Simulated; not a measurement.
# CeCu2Si2, a composed functional: a self-consistent calculation at fixed positions

Program: an electronic-structure code (development build), plane waves with its own PAW datasets. The cell is strained, with displaced atoms. It was generated, and needn't be a real material.

## Input

Lengths are in Å, energies in eV and positions fractional. Keys for the starting density, mixing and convergence are left out.

```yaml
crystal:
  lattice:
    - [0.043361, 4.051096, -0.080727]
    - [3.858456, 0.043361, 0.02158]
    - [1.924777, 2.144981, -4.923349]
  atoms:
    - { symbol: Ce, position: [0.984731, 0.954005, 0.039697] }
    - { symbol: Cu, position: [0.732055, 0.163841, 0.550633] }
    - { symbol: Cu, position: [0.260475, 0.733063, 0.519678] }
    - { symbol: Si, position: [0.39733, 0.354514, 0.241137] }
    - { symbol: Si, position: [0.609477, 0.575723, 0.770314] }
kpoints:
  mp_grid: { grid: [5, 5, 4], shift: [0.5, 0.0, 0.0] }
magnetization:
  spin_polarized: false
scf:
  occupations: { method: fermi_dirac }
  lower_state_search: standard
hamiltonian:
  pseudopotentials: { kind: paw }
  xc: { exchange: r2scan, correlation: pbe }
basis:
  ecutwfc: 500
```

## Result

- Free energy: -21130.8796 eV per cell, -4226.1759 eV per atom (its zero depends on the PAW datasets)
- Energy extrapolated to zero smearing: -21130.8157 eV per cell
- Valence electrons: 58
- k-points at the start of the run: 51
- Spin: not polarised

Electrons near each atom are the smooth valence density's integral over a sphere (radii in Å: Ce 1.40, Cu 1.40, Si 1.40). The spheres may overlap, only waves up to 11 Å⁻¹ are summed, and the values aren't ionic charges.

| Atom | Electrons |
|---|---|
| Ce 1 | 9.42 |
| Cu 2 | 19.06 |
| Cu 3 | 19.00 |
| Si 4 | 3.78 |
| Si 5 | 3.99 |

Long-wave Fourier components of the smooth valence density, as its integral over the cell times exp(-iG·r), in electrons:

| h k l | d, Å | Re | Im |
|---|---|---|---|
| 0 0 1 | 4.891 | -24.7 | 5.40 |
| 1 0 1 | 3.794 | 3.46 | -0.78 |
| 1 0 0 | 3.688 | 0.47 | 0.60 |
| 0 1 0 | 3.603 | 9.58 | 3.29 |
| 0 1 1 | 3.575 | -0.20 | -0.60 |
| 1 1 1 | 2.824 | -21.8 | -2.67 |
| 1 -1 0 | 2.762 | -21.3 | 7.13 |
| 1 0 2 | 2.590 | 6.59 | -2.57 |
| 0 1 -1 | 2.505 | -3.82 | -2.56 |
| 1 0 -1 | 2.491 | 8.20 | 2.23 |
| 0 1 2 | 2.476 | 4.15 | -0.58 |
| 1 1 2 | 2.467 | 28.9 | -2.80 |
| 0 0 2 | 2.445 | 24.6 | -12.3 |
| 1 -1 1 | 2.443 | 24.7 | -13.9 |

This state isn't known to be the ground state.
